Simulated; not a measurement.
# F6CdPd, a composed functional: a self-consistent calculation at fixed positions

Program: an electronic-structure code (development build), plane waves with its own PAW datasets. The cell is a known structure type with other elements put in, then strained and with its atoms displaced. It was generated, and needn't be a real material.

## Input

Lengths are in Å, energies in eV and positions fractional. Keys for the starting density, mixing and convergence are left out.

```yaml
crystal:
  lattice:
    - [4.879714, -0.005979, 0.11281]
    - [-2.445035, 4.383087, 0.026057]
    - [-2.334144, 1.553707, 4.725392]
  atoms:
    - { symbol: F, position: [0.293088, 0.103901, 0.794413] }
    - { symbol: F, position: [0.915805, 0.367048, 0.792229] }
    - { symbol: F, position: [0.603986, 0.736968, 0.796481] }
    - { symbol: F, position: [0.782485, 0.919175, 0.202108] }
    - { symbol: F, position: [0.081861, 0.631331, 0.207191] }
    - { symbol: F, position: [0.373236, 0.24013, 0.228384] }
    - { symbol: Cd, position: [0.540115, 0.523391, 0.532849] }
    - { symbol: Pd, position: [0.987737, 0.012441, 0.981828] }
kpoints:
  mp_grid: { grid: [4, 4, 4], shift: [0.0, 0.5, 0.0] }
magnetization:
  spin_polarized: false
scf:
  occupations: { method: fermi_dirac }
  lower_state_search: "off"
hamiltonian:
  pseudopotentials: { kind: paw }
  xc: { exchange: { pbe: 0.53, rpbe: 0.47 }, correlation: pbe }
basis:
  ecutwfc: 420
```

## Result

- Free energy: -20084.1547 eV per cell, -2510.5193 eV per atom (its zero depends on the PAW datasets)
- Energy extrapolated to zero smearing: -20084.1546 eV per cell
- Valence electrons: 80
- k-points at the start of the run: 32
- Spin: not polarised

Electrons near each atom are the smooth valence density's integral over a sphere (radii in Å: F 0.96, Cd 1.40, Pd 1.40). The spheres may overlap, only waves up to 11 Å⁻¹ are summed, and the values aren't ionic charges.

| Atom | Electrons |
|---|---|
| F 1 | 6.78 |
| F 2 | 6.88 |
| F 3 | 6.75 |
| F 4 | 6.96 |
| F 5 | 6.71 |
| F 6 | 6.66 |
| Cd 7 | 18.89 |
| Pd 8 | 19.33 |

Long-wave Fourier components of the smooth valence density, as its integral over the cell times exp(-iG·r), in electrons:

| h k l | d, Å | Re | Im |
|---|---|---|---|
| 0 0 1 | 4.748 | 7.96 | 4.83 |
| 1 0 0 | 4.142 | -0.57 | 4.39 |
| 0 1 0 | 4.141 | -0.13 | 0.42 |
| 1 -1 -1 | 4.063 | 1.00 | 1.18 |
| 0 1 1 | 3.794 | 31.1 | -5.18 |
| 1 -1 0 | 3.695 | 30.4 | -0.70 |
| 1 0 -1 | 3.561 | 30.4 | 2.58 |
| 1 0 1 | 2.812 | 20.7 | -5.85 |
| 0 1 -1 | 2.712 | 20.5 | 0.43 |
| 1 -1 -2 | 2.705 | 20.1 | 4.24 |
| 1 -2 -1 | 2.508 | 7.24 | 4.18 |
| 1 1 0 | 2.500 | 6.79 | -3.88 |
| 2 -1 -1 | 2.438 | 7.10 | 1.71 |
| 0 1 2 | 2.430 | 0.95 | 8.15 |

This state isn't known to be the ground state.
